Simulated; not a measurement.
# IrMn, PBE: a self-consistent calculation at fixed positions

Program: an electronic-structure code (development build), plane waves with its own PAW datasets. The system is an isolated atom, molecule or cluster in a periodic box.

## Input

Lengths are in Å, energies in eV and positions fractional. Keys for the starting density, mixing and convergence are left out.

```yaml
crystal:
  lattice:
    - [10.845024, 0.0, 0.0]
    - [0.0, 6.694298, 0.0]
    - [0.0, 0.0, 9.320813]
  atoms:
    - { symbol: Ir, position: [0.985954, 0.083349, 0.812092] }
    - { symbol: Mn, position: [0.197822, 0.196173, 0.060242] }
kpoints:
  mp_grid: { grid: [1, 1, 1], shift: [0.0, 0.0, 0.0] }
magnetization:
  spin_polarized: false
scf:
  occupations: { method: fermi_dirac }
  lower_state_search: "off"
hamiltonian:
  pseudopotentials: { kind: paw }
  xc: pbe
basis:
  ecutwfc: 420
```

## Result

- Free energy: -15819.8643 eV per cell, -7909.9322 eV per atom (its zero depends on the PAW datasets)
- Energy extrapolated to zero smearing: -15819.3659 eV per cell
- Valence electrons: 32
- k-points at the start of the run: 1
- Spin: not polarised

Electrons near each atom are the smooth valence density's integral over a sphere (radii in Å: Ir 1.40, Mn 1.40). The spheres may overlap, only waves up to 11 Å⁻¹ are summed, and the values aren't ionic charges.

| Atom | Electrons |
|---|---|
| Ir 1 | 15.32 |
| Mn 2 | 13.65 |

Long-wave Fourier components of the smooth valence density, as its integral over the cell times exp(-iG·r), in electrons:

| h k l | d, Å | Re | Im |
|---|---|---|---|
| 1 0 0 | 10.845 | 21.0 | -12.1 |
| 0 0 1 | 9.321 | 19.3 | 9.75 |
| 1 0 1 | 7.069 | 4.20 | 0.99 |
| 1 0 -1 | 7.069 | 15.9 | -24.0 |
| 0 1 0 | 6.694 | 17.6 | -20.3 |
| 1 1 0 | 5.697 | 2.83 | -14.4 |
| 1 -1 0 | 5.697 | 25.0 | 8.16 |
| 0 1 1 | 5.437 | 10.9 | -4.36 |
| 0 1 -1 | 5.437 | 6.64 | -23.9 |
| 2 0 0 | 5.423 | 3.82 | -5.65 |
| 1 1 1 | 4.861 | -1.94 | 5.44 |
| 1 1 -1 | 4.861 | -6.96 | -24.5 |
| 1 -1 1 | 4.861 | 8.81 | 8.61 |
| 1 -1 -1 | 4.861 | 23.3 | -2.80 |

This state isn't known to be the ground state.
